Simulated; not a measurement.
# ReO6Sc2Ca, revPBE: a self-consistent calculation at fixed positions

Program: an electronic-structure code (development build), plane waves with its own PAW datasets. The cell is a known structure type with other elements put in, then strained and with its atoms displaced. It was generated, and needn't be a real material.

## Input

Lengths are in Å, energies in eV and positions fractional. Keys for the starting density, mixing and convergence are left out.

```yaml
crystal:
  lattice:
    - [-0.077954, 3.898305, 3.727167]
    - [3.830208, -0.117814, 3.767028]
    - [3.750653, 3.85861, -0.038259]
  atoms:
    - { symbol: Re, position: [0.003361, 0.008453, 0.997446] }
    - { symbol: O, position: [0.766094, 0.229331, 0.236433] }
    - { symbol: O, position: [0.251116, 0.747989, 0.214459] }
    - { symbol: O, position: [0.236229, 0.747762, 0.766993] }
    - { symbol: O, position: [0.749322, 0.253366, 0.764937] }
    - { symbol: O, position: [0.228872, 0.240781, 0.766569] }
    - { symbol: O, position: [0.760925, 0.767823, 0.246926] }
    - { symbol: Sc, position: [0.239561, 0.253995, 0.240924] }
    - { symbol: Sc, position: [0.741937, 0.745404, 0.742817] }
    - { symbol: Ca, position: [0.509241, 0.491611, 0.50922] }
kpoints:
  mp_grid: { grid: [4, 4, 4], shift: [0.0, 0.0, 0.0] }
magnetization:
  spin_polarized: false
scf:
  occupations: { method: fermi_dirac }
  lower_state_search: "off"
hamiltonian:
  pseudopotentials: { kind: paw }
  xc: revpbe
total_charge: 2
basis:
  ecutwfc: 420
```

## Result

- Free energy: -20415.0767 eV per cell, -2041.5077 eV per atom (its zero depends on the PAW datasets)
- Energy extrapolated to zero smearing: -20415.0084 eV per cell
- Valence electrons: 81
- k-points at the start of the run: 36
- Spin: not polarised

Electrons near each atom are the smooth valence density's integral over a sphere (radii in Å: Re 1.40, O 0.95, Sc 1.40, Ca 1.40). The spheres may overlap, only waves up to 11 Å⁻¹ are summed, and the values aren't ionic charges.

| Atom | Electrons |
|---|---|
| Re 1 | 15.81 |
| O 2 | 5.83 |
| O 3 | 5.73 |
| O 4 | 5.75 |
| O 5 | 5.74 |
| O 6 | 5.88 |
| O 7 | 5.80 |
| Sc 8 | 8.90 |
| Sc 9 | 8.90 |
| Ca 10 | 9.84 |

Long-wave Fourier components of the smooth valence density, as its integral over the cell times exp(-iG·r), in electrons:

| h k l | d, Å | Re | Im |
|---|---|---|---|
| 0 1 0 | 4.526 | 4.19 | -0.88 |
| 1 0 0 | 4.464 | 5.41 | 0.25 |
| 0 0 1 | 4.406 | 6.71 | 0.67 |
| 1 1 1 | 4.348 | 7.17 | 0.05 |
| 1 0 1 | 3.934 | 12.6 | -3.45 |
| 0 1 1 | 3.827 | 12.3 | -1.91 |
| 1 1 0 | 3.766 | 12.4 | -1.10 |
| 1 -1 0 | 2.801 | 16.0 | 1.47 |
| 0 1 -1 | 2.748 | 15.7 | 0.66 |
| 2 1 1 | 2.693 | 15.3 | 0.69 |
| 1 1 2 | 2.689 | 15.6 | -1.09 |
| 1 0 -1 | 2.684 | 15.3 | -1.39 |
| 1 2 1 | 2.684 | 15.2 | 0.37 |
| 1 -1 1 | 2.397 | 1.70 | 1.01 |

This state isn't known to be the ground state.
